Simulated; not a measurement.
# Bi2Ge2O8Li2, a composed functional: a self-consistent calculation at fixed positions

Program: an electronic-structure code (development build), plane waves with its own PAW datasets. The cell is a known structure type with other elements put in, at an estimated volume. It was generated, and needn't be a real material.

## Input

Lengths are in Å, energies in eV and positions fractional. Keys for the starting density, mixing and convergence are left out.

```yaml
crystal:
  lattice:
    - [4.730252, 0.0, 0.0]
    - [0.0, 4.730252, 0.0]
    - [0.0, 0.0, 8.288906]
  atoms:
    - { symbol: Bi, position: [0.5, 0.0, 0.16122] }
    - { symbol: Bi, position: [0.0, 0.5, 0.83878] }
    - { symbol: Ge, position: [0.0, 0.5, 0.2596] }
    - { symbol: Ge, position: [0.5, 0.0, 0.7404] }
    - { symbol: O, position: [0.1845, 0.3155, 0.1388] }
    - { symbol: O, position: [0.3155, 0.8155, 0.8612] }
    - { symbol: O, position: [0.8155, 0.6845, 0.1388] }
    - { symbol: O, position: [0.6845, 0.1845, 0.8612] }
    - { symbol: O, position: [0.196, 0.696, 0.3699] }
    - { symbol: O, position: [0.696, 0.804, 0.6301] }
    - { symbol: O, position: [0.804, 0.304, 0.3699] }
    - { symbol: O, position: [0.304, 0.196, 0.6301] }
    - { symbol: Li, position: [0.5, 0.5, 0.5] }
    - { symbol: Li, position: [0.0, 0.0, 0.5] }
kpoints:
  mp_grid: { grid: [4, 4, 2], shift: [0.0, 0.0, 0.0] }
magnetization:
  spin_polarized: false
scf:
  occupations: { method: gaussian, width: 0.1131 }
  lower_state_search: "off"
hamiltonian:
  pseudopotentials: { kind: paw }
  xc: { exchange: { pbe: 0.59, rpbe: 0.41 }, correlation: lyp }
basis:
  ecutwfc: 420
```

## Result

- Free energy: -38326.0077 eV per cell, -2737.5720 eV per atom (its zero depends on the PAW datasets)
- Energy extrapolated to zero smearing: -38326.0077 eV per cell
- Valence electrons: 112
- k-points at the start of the run: 12
- Spin: not polarised

Electrons near each atom are the smooth valence density's integral over a sphere (radii in Å: Bi 1.40, Ge 1.40, O 0.95, Li 1.40). The spheres may overlap, only waves up to 11 Å⁻¹ are summed, and the values aren't ionic charges.

| Atom | Electrons |
|---|---|
| Bi 1 | 12.61 |
| Bi 2 | 12.61 |
| Ge 3 | 17.58 |
| Ge 4 | 17.58 |
| O 5 | 5.96 |
| O 6 | 5.96 |
| O 7 | 5.96 |
| O 8 | 5.96 |
| O 9 | 5.88 |
| O 10 | 5.88 |
| O 11 | 5.88 |
| O 12 | 5.88 |
| Li 13 | 3.36 |
| Li 14 | 3.36 |

Long-wave Fourier components of the smooth valence density, as its integral over the cell times exp(-iG·r), in electrons:

| h k l | d, Å | Re | Im |
|---|---|---|---|
| 0 0 1 | 8.289 | 6.15 | 0.00 |
| 0 0 2 | 4.144 | -31.3 | 0.00 |
| 0 1 1 | 4.108 | 0.00 | 16.3 |
| 0 1 -1 | 4.108 | 0.00 | -16.3 |
| 1 0 1 | 4.108 | 0.00 | -16.3 |
| 1 0 -1 | 4.108 | 0.00 | 16.3 |
| 1 1 0 | 3.345 | -38.5 | 0.00 |
| 1 -1 0 | 3.345 | -38.5 | 0.00 |
| 0 1 2 | 3.117 | 0.00 | -15.8 |
| 0 1 -2 | 3.117 | 0.00 | 15.8 |
| 1 0 2 | 3.117 | 0.00 | 15.8 |
| 1 0 -2 | 3.117 | 0.00 | -15.8 |
| 1 1 1 | 3.102 | -11.7 | -0.15 |
| 1 1 -1 | 3.102 | -11.7 | 0.15 |

This state isn't known to be the ground state.
